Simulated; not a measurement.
# Ba2Ti2O6, r2SCAN +U: a self-consistent calculation at fixed positions

Program: an electronic-structure code (development build), plane waves with its own PAW datasets. The cell matches entry 9014756 of the Crystallography Open Database, at 1.030 times its volume per atom.

## Input

Lengths are in Å, energies in eV and positions fractional. Keys for the starting density, mixing and convergence are left out.

```yaml
crystal:
  lattice:
    - [4.05486075, 4.04440654, 0.0]
    - [0.02088822, 4.05483045, 4.04438634]
    - [4.05486075, 0.01042391, 4.04438634]
  atoms:
    - { symbol: Ba, position: [0.0, 0.0, 0.0] }
    - { symbol: Ba, position: [0.5, 0.5, 0.5] }
    - { symbol: Ti, position: [0.243, 0.243, 0.243] }
    - { symbol: Ti, position: [0.743, 0.743, 0.743] }
    - { symbol: O, position: [0.49915, 0.00925, 0.00925] }
    - { symbol: O, position: [0.99915, 0.50925, 0.50925] }
    - { symbol: O, position: [0.00925, 0.49915, 0.00925] }
    - { symbol: O, position: [0.50925, 0.99915, 0.50925] }
    - { symbol: O, position: [0.00925, 0.00925, 0.49915] }
    - { symbol: O, position: [0.50925, 0.50925, 0.99915] }
kpoints:
  mp_grid: { grid: [4, 4, 4], shift: [0.5, 0.5, 0.5] }
magnetization:
  spin_polarized: true
scf:
  occupations: { method: fermi_dirac }
hamiltonian:
  pseudopotentials: { kind: paw }
  xc: r2scan
  hubbard:
    projectors: all-electron-ortho-atomic
    sites: [{ species: Ti, l: d, u_eff: 4.13 }]
basis:
  ecutwfc: 500
```

## Result

- Free energy: -20360.6195 eV per cell, -2036.0619 eV per atom (its zero depends on the PAW datasets)
- Energy extrapolated to zero smearing: -20360.6195 eV per cell
- Valence electrons: 80
- k-points at the start of the run: 10
- Spin: collinear, with every site's spin moment under 0.01 μB

Electrons near each atom are the smooth valence density's integral over a sphere (radii in Å: Ba 1.40, Ti 1.40, O 0.95). The spheres may overlap, only waves up to 11 Å⁻¹ are summed, and the values aren't ionic charges.

| Atom | Electrons |
|---|---|
| Ba 1 | 7.42 |
| Ba 2 | 7.42 |
| Ti 3 | 11.61 |
| Ti 4 | 11.61 |
| O 5 | 5.76 |
| O 6 | 5.76 |
| O 7 | 5.76 |
| O 8 | 5.76 |
| O 9 | 5.76 |
| O 10 | 5.76 |

Long-wave Fourier components of the smooth valence density, as its integral over the cell times exp(-iG·r), in electrons:

| h k l | d, Å | Re | Im |
|---|---|---|---|
| 1 0 1 | 4.044 | -16.9 | -1.66 |
| 1 1 0 | 4.044 | -16.9 | -1.66 |
| 0 1 1 | 4.044 | -16.9 | -1.66 |
| 1 1 2 | 2.864 | 11.0 | 4.54 |
| 2 1 1 | 2.864 | 11.0 | 4.54 |
| 1 2 1 | 2.864 | 11.0 | 4.54 |
| 1 0 -1 | 2.856 | 11.0 | 0.00 |
| 0 1 -1 | 2.856 | 11.0 | 0.00 |
| 1 -1 0 | 2.856 | 11.0 | 0.00 |
| 2 2 2 | 2.341 | 14.5 | -8.01 |
| 0 0 2 | 2.333 | 14.5 | -2.68 |
| 2 0 0 | 2.333 | 14.5 | -2.68 |
| 0 2 0 | 2.333 | 14.5 | -2.68 |
| 2 0 2 | 2.022 | 29.8 | -1.11 |

This state isn't known to be the ground state.
